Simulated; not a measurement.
# Tl2Ga2Se4, PBE: a self-consistent calculation at fixed positions

Program: an electronic-structure code (development build), plane waves with its own PAW datasets. The cell is disordered. It was generated, and needn't be a real material.

## Input

Lengths are in Å, energies in eV and positions fractional. Keys for the starting density, mixing and convergence are left out.

```yaml
crystal:
  lattice:
    - [6.132478, -0.301341, 0.012801]
    - [0.787733, 5.999809, 0.319697]
    - [-0.088519, 0.092001, 6.427218]
  atoms:
    - { symbol: Tl, position: [0.244104, 0.913632, 0.227163] }
    - { symbol: Tl, position: [0.84035, 0.327778, 0.267458] }
    - { symbol: Ga, position: [0.532682, 0.156822, 0.83855] }
    - { symbol: Ga, position: [0.866765, 0.518546, 0.787808] }
    - { symbol: Se, position: [0.739083, 0.826961, 0.404061] }
    - { symbol: Se, position: [0.341207, 0.639478, 0.820363] }
    - { symbol: Se, position: [0.336477, 0.396715, 0.4006] }
    - { symbol: Se, position: [0.080455, 0.070735, 0.672956] }
kpoints:
  mp_grid: { grid: [3, 3, 3], shift: [0.5, 0.5, 0.5] }
magnetization:
  spin_polarized: false
scf:
  occupations: { method: methfessel_paxton, width: 0.014 }
  lower_state_search: "off"
hamiltonian:
  pseudopotentials: { kind: paw }
  xc: pbe
basis:
  ecutwfc: 420
```

## Result

- Free energy: -52329.9184 eV per cell, -6541.2398 eV per atom (its zero depends on the PAW datasets)
- Energy extrapolated to zero smearing: -52329.9183 eV per cell
- Valence electrons: 116
- k-points at the start of the run: 14
- Spin: not polarised

Electrons near each atom are the smooth valence density's integral over a sphere (radii in Å: Tl 1.40, Ga 1.40, Se 1.40). The spheres may overlap, only waves up to 11 Å⁻¹ are summed, and the values aren't ionic charges.

| Atom | Electrons |
|---|---|
| Tl 1 | 11.14 |
| Tl 2 | 11.18 |
| Ga 3 | 11.53 |
| Ga 4 | 11.54 |
| Se 5 | 14.72 |
| Se 6 | 14.70 |
| Se 7 | 14.68 |
| Se 8 | 14.71 |

Long-wave Fourier components of the smooth valence density, as its integral over the cell times exp(-iG·r), in electrons:

| h k l | d, Å | Re | Im |
|---|---|---|---|
| 0 0 1 | 6.414 | -15.0 | 8.65 |
| 1 0 0 | 6.119 | -1.00 | -7.72 |
| 0 1 0 | 6.026 | -1.90 | -3.30 |
| 0 1 1 | 4.545 | -2.78 | -2.38 |
| 1 1 0 | 4.482 | 5.13 | -3.96 |
| 1 0 -1 | 4.467 | -12.1 | -3.59 |
| 1 0 1 | 4.388 | -0.87 | -1.76 |
| 0 1 -1 | 4.253 | -4.19 | 4.15 |
| 1 -1 0 | 4.127 | 5.06 | 0.05 |
| 1 1 1 | 3.738 | 10.5 | -0.23 |
| 1 1 -1 | 3.613 | 6.70 | -10.8 |
| 1 -1 -1 | 3.565 | -32.9 | -5.63 |
| 1 -1 1 | 3.383 | -24.8 | -14.4 |
| 0 0 2 | 3.207 | -32.6 | 32.9 |

This state isn't known to be the ground state.
